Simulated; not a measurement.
# BaGd2CoO5, PBE: a self-consistent calculation at fixed positions

Program: an electronic-structure code (development build), plane waves with its own PAW datasets. The cell is strained, with displaced atoms. It was generated, and needn't be a real material.

## Input

Lengths are in Å, energies in eV and positions fractional. Keys for the starting density, mixing and convergence are left out.

```yaml
crystal:
  lattice:
    - [-0.104621, 6.023831, 0.026204]
    - [3.827348, -0.067308, -0.016045]
    - [1.88609, 2.952282, -5.981408]
  atoms:
    - { symbol: Ba, position: [0.003831, 0.992791, 0.001126] }
    - { symbol: Gd, position: [0.708449, 0.19671, 0.5915] }
    - { symbol: Gd, position: [0.296699, 0.792338, 0.401385] }
    - { symbol: Co, position: [0.494993, 0.49434, 0.001667] }
    - { symbol: O, position: [0.501381, 0.001225, 0.002604] }
    - { symbol: O, position: [0.105043, 0.348914, 0.30006] }
    - { symbol: O, position: [0.590666, 0.350076, 0.297507] }
    - { symbol: O, position: [0.898186, 0.665214, 0.699234] }
    - { symbol: O, position: [0.408829, 0.655946, 0.698704] }
kpoints:
  mp_grid: { grid: [4, 5, 3], shift: [0.5, 0.5, 0.5] }
magnetization:
  spin_polarized: false
scf:
  occupations: { method: fermi_dirac }
  lower_state_search: "off"
hamiltonian:
  pseudopotentials: { kind: paw }
  xc: pbe
basis:
  ecutwfc: 420
```

## Result

- Free energy: -32572.8283 eV per cell, -3619.2031 eV per atom (its zero depends on the PAW datasets)
- Energy extrapolated to zero smearing: -32571.9625 eV per cell
- Valence electrons: 93
- k-points at the start of the run: 30
- Spin: not polarised

Electrons near each atom are the smooth valence density's integral over a sphere (radii in Å: Ba 1.40, Gd 1.40, Co 1.39, O 0.95). The spheres may overlap, only waves up to 11 Å⁻¹ are summed, and the values aren't ionic charges.

| Atom | Electrons |
|---|---|
| Ba 1 | 7.33 |
| Gd 2 | 15.85 |
| Gd 3 | 15.86 |
| Co 4 | 16.74 |
| O 5 | 5.69 |
| O 6 | 5.59 |
| O 7 | 5.58 |
| O 8 | 5.57 |
| O 9 | 5.57 |

Long-wave Fourier components of the smooth valence density, as its integral over the cell times exp(-iG·r), in electrons:

| h k l | d, Å | Re | Im |
|---|---|---|---|
| 0 0 1 | 5.986 | -3.76 | -0.91 |
| 1 0 0 | 5.397 | -22.6 | -0.57 |
| 1 0 1 | 5.361 | -23.8 | -0.25 |
| 0 1 1 | 3.653 | -9.32 | 0.43 |
| 0 1 0 | 3.635 | -8.08 | 0.30 |
| 1 0 -1 | 3.340 | 4.44 | -1.36 |
| 1 0 2 | 3.313 | 5.13 | 0.52 |
| 1 -1 0 | 3.281 | -9.35 | 0.84 |
| 1 1 1 | 3.179 | -9.72 | 0.05 |
| 2 0 1 | 3.010 | 23.3 | 0.14 |
| 0 0 2 | 2.993 | 13.5 | -0.33 |
| 1 -1 -1 | 2.891 | 27.9 | -1.64 |
| 1 -1 1 | 2.863 | 27.2 | -0.77 |
| 1 1 2 | 2.810 | 26.9 | 1.34 |

This state isn't known to be the ground state.
